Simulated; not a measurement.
# RbFeO3, r2SCAN with spin-orbit coupling: a self-consistent calculation at fixed positions

Program: an electronic-structure code (development build), plane waves with its own PAW datasets. The cell is a known structure type with other elements put in, at an estimated volume. It was generated, and needn't be a real material.

## Input

Lengths are in Å, energies in eV and positions fractional. Keys for the starting density, mixing and convergence are left out.

```yaml
crystal:
  lattice:
    - [-3.978715, 0.0, 0.0]
    - [0.0, -2.901811, 2.922564]
    - [0.0, 2.901811, 2.922564]
  atoms:
    - { symbol: Rb, position: [0.0, 0.0, 0.0] }
    - { symbol: Fe, position: [0.5, 0.5206, 0.5206], spin: 4, spin_axis: [0.0, 0.70458, 0.70962] }
    - { symbol: O, position: [0.0, 0.4644, 0.4644] }
    - { symbol: O, position: [0.5, 0.9632, 0.4906] }
    - { symbol: O, position: [0.5, 0.4906, 0.9632] }
kpoints:
  mp_grid: { grid: [5, 5, 5], shift: [0.0, 0.5, 0.5] }
magnetization:
  noncollinear: true
  spin_orbit: true
scf:
  occupations: { method: fermi_dirac }
hamiltonian:
  pseudopotentials: { kind: paw_fr }
  xc: r2scan
basis:
  ecutwfc: 500
```

## Result

- Free energy: -9462.0503 eV per cell, -1892.4101 eV per atom (its zero depends on the PAW datasets)
- Energy extrapolated to zero smearing: -9462.0079 eV per cell
- Valence electrons: 43
- k-points at the start of the run: 65
- Spin: spinor wavefunctions
- Total spin moment of the cell: about (0.0, 3.0, 3.0) μB

Electrons near each atom are the smooth valence density's integral over a sphere (radii in Å: Rb 1.40, Fe 1.40, O 0.95). The spheres may overlap, only waves up to 11 Å⁻¹ are summed, and the values aren't ionic charges. The spin moments are the program's own, under a smooth weight round each atom that overlaps its neighbours', so an atom can show some of a neighbour's spin and they needn't add up to the total.

| Atom | Electrons | Spin moment (x, y, z), μB |
|---|---|---|
| Rb 1 | 7.56 | 0.00, 0.01, 0.01 |
| Fe 2 | 16.03 | 0.00, 2.11, 2.13 |
| O 3 | 5.52 | 0.00, 0.36, 0.36 |
| O 4 | 5.54 | 0.00, 0.43, 0.43 |
| O 5 | 5.54 | 0.00, 0.43, 0.43 |

Long-wave Fourier components of the smooth valence density, as its integral over the cell times exp(-iG·r), in electrons:

| h k l | d, Å | Re | Im |
|---|---|---|---|
| 0 0 1 | 4.118 | -12.1 | 1.43 |
| 0 1 0 | 4.118 | -12.1 | 1.43 |
| 1 0 0 | 3.979 | -12.1 | 0.00 |
| 0 1 1 | 2.923 | 10.2 | -3.52 |
| 0 1 -1 | 2.902 | 10.7 | 0.00 |
| 1 0 1 | 2.861 | 10.6 | -3.14 |
| 1 0 -1 | 2.861 | 10.6 | 3.14 |
| 1 1 0 | 2.861 | 10.6 | -3.14 |
| 1 -1 0 | 2.861 | 10.6 | 3.14 |
| 1 1 1 | 2.355 | 3.76 | 6.18 |
| 1 -1 -1 | 2.355 | 3.76 | -6.18 |
| 1 1 -1 | 2.345 | 3.96 | 0.00 |
| 1 -1 1 | 2.345 | 3.96 | 0.00 |
| 0 0 2 | 2.059 | 18.9 | 0.89 |

This state isn't known to be the ground state.
